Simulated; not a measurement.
# F6NaYHg2, r2SCAN: a self-consistent calculation at fixed positions

Program: an electronic-structure code (development build), plane waves with its own PAW datasets. The cell is a known structure type with other elements put in, at an estimated volume. It was generated, and needn't be a real material.

## Input

Lengths are in Å, energies in eV and positions fractional. Keys for the starting density, mixing and convergence are left out.

```yaml
crystal:
  lattice:
    - [0.0, 4.17717, 4.17717]
    - [4.17717, 0.0, 4.17717]
    - [4.17717, 4.17717, 0.0]
  atoms:
    - { symbol: F, position: [0.756, 0.244, 0.244] }
    - { symbol: F, position: [0.244, 0.756, 0.244] }
    - { symbol: F, position: [0.244, 0.756, 0.756] }
    - { symbol: F, position: [0.756, 0.244, 0.756] }
    - { symbol: F, position: [0.244, 0.244, 0.756] }
    - { symbol: F, position: [0.756, 0.756, 0.244] }
    - { symbol: Na, position: [0.5, 0.5, 0.5] }
    - { symbol: "Y", position: [0.0, 0.0, 0.0] }
    - { symbol: Hg, position: [0.25, 0.25, 0.25] }
    - { symbol: Hg, position: [0.75, 0.75, 0.75] }
kpoints:
  mp_grid: { grid: [4, 4, 4], shift: [0.0, 0.0, 0.0] }
magnetization:
  spin_polarized: false
scf:
  occupations: { method: cold, width: 0.0485 }
  lower_state_search: "off"
hamiltonian:
  pseudopotentials: { kind: paw }
  xc: r2scan
basis:
  ecutwfc: 500
```

## Result

- Free energy: -37870.3102 eV per cell, -3787.0310 eV per atom (its zero depends on the PAW datasets)
- Energy extrapolated to zero smearing: -37870.3088 eV per cell
- Valence electrons: 102
- k-points at the start of the run: 8
- Spin: not polarised

Electrons near each atom are the smooth valence density's integral over a sphere (radii in Å: F 0.96, Na 1.40, Y 1.40, Hg 1.40). The spheres may overlap, only waves up to 11 Å⁻¹ are summed, and the values aren't ionic charges.

| Atom | Electrons |
|---|---|
| F 1 | 6.76 |
| F 2 | 6.76 |
| F 3 | 6.76 |
| F 4 | 6.76 |
| F 5 | 6.76 |
| F 6 | 6.76 |
| Na 7 | 8.81 |
| Y 8 | 9.68 |
| Hg 9 | 18.28 |
| Hg 10 | 18.28 |

Long-wave Fourier components of the smooth valence density, as its integral over the cell times exp(-iG·r), in electrons:

| h k l | d, Å | Re | Im |
|---|---|---|---|
| 0 0 1 | 4.823 | 1.45 | 0.00 |
| 0 1 0 | 4.823 | 1.45 | 0.00 |
| 1 0 0 | 4.823 | 1.45 | 0.00 |
| 1 1 1 | 4.823 | 1.45 | 0.00 |
| 0 1 1 | 4.177 | -3.51 | 0.00 |
| 1 0 1 | 4.177 | -3.51 | 0.00 |
| 1 1 0 | 4.177 | -3.51 | 0.00 |
| 0 1 -1 | 2.954 | 25.7 | 0.00 |
| 1 0 -1 | 2.954 | 25.7 | 0.00 |
| 1 1 2 | 2.954 | 25.7 | 0.00 |
| 1 2 1 | 2.954 | 25.7 | 0.00 |
| 1 -1 0 | 2.954 | 25.7 | 0.00 |
| 2 1 1 | 2.954 | 25.7 | 0.00 |
| 0 1 2 | 2.519 | -2.25 | 0.00 |

This state isn't known to be the ground state.
